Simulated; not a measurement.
# B2IrBi2, a composed functional: a self-consistent calculation at fixed positions

Program: an electronic-structure code (development build), plane waves with its own PAW datasets. The cell is a known structure type with other elements put in, then strained and with its atoms displaced. It was generated, and needn't be a real material.

## Input

Lengths are in Å, energies in eV and positions fractional. Keys for the starting density, mixing and convergence are left out.

```yaml
crystal:
  lattice:
    - [0.011158, 3.688152, -0.047811]
    - [3.73039, 0.011158, -0.023257]
    - [1.912478, 1.935389, -6.690533]
  atoms:
    - { symbol: B, position: [0.203856, 0.178187, 0.675004] }
    - { symbol: B, position: [0.812535, 0.872443, 0.337263] }
    - { symbol: Ir, position: [0.034563, 0.002204, 0.99246] }
    - { symbol: Bi, position: [0.359157, 0.342879, 0.298489] }
    - { symbol: Bi, position: [0.643843, 0.676814, 0.723326] }
kpoints:
  mp_grid: { grid: [3, 3, 2], shift: [0, 0, 0] }
magnetization:
  spin_polarized: false
scf:
  occupations: { method: fermi_dirac }
hamiltonian:
  pseudopotentials: { kind: paw }
  xc: { preset: r2scan0, exx: 0.091 }
basis:
  ecutwfc: 500
```

## Result

The hybrid ran on the mesh above. Its free energy and density were then corrected to a 5×5×3 mesh, by adding the change that an r2SCAN run showed between the two meshes.

- Free energy: -37074.3735 eV per cell, -7414.8747 eV per atom (its zero depends on the PAW datasets)
- Valence electrons: 53
- k-points at the start of the run: 10
- Spin: not polarised

Electrons near each atom are the smooth valence density's integral over a sphere (radii in Å: B 1.15, Ir 1.40, Bi 1.40). The spheres may overlap, only waves up to 11 Å⁻¹ are summed, and the values aren't ionic charges.

| Atom | Electrons |
|---|---|
| B 1 | 2.68 |
| B 2 | 2.55 |
| Ir 3 | 15.90 |
| Bi 4 | 12.82 |
| Bi 5 | 12.80 |

Long-wave Fourier components of the smooth valence density, as its integral over the cell times exp(-iG·r), in electrons:

| h k l | d, Å | Re | Im |
|---|---|---|---|
| 0 0 1 | 6.653 | 6.68 | 1.21 |
| 0 1 1 | 3.603 | -0.33 | 1.87 |
| 0 1 0 | 3.580 | 4.31 | 0.07 |
| 1 0 1 | 3.577 | 2.35 | -1.26 |
| 1 0 0 | 3.530 | 0.85 | -2.45 |
| 0 0 2 | 3.326 | -5.99 | 3.36 |
| 0 1 2 | 2.872 | 19.5 | -1.09 |
| 1 0 2 | 2.872 | 20.6 | -2.84 |
| 0 1 -1 | 2.837 | 21.2 | -0.22 |
| 1 0 -1 | 2.800 | 19.8 | -1.68 |
| 1 1 1 | 2.630 | 23.7 | -3.97 |
| 1 -1 0 | 2.615 | 23.5 | -0.80 |
| 1 1 2 | 2.469 | 5.94 | -0.57 |
| 1 -1 1 | 2.442 | 2.69 | -1.11 |

This state isn't known to be the ground state.
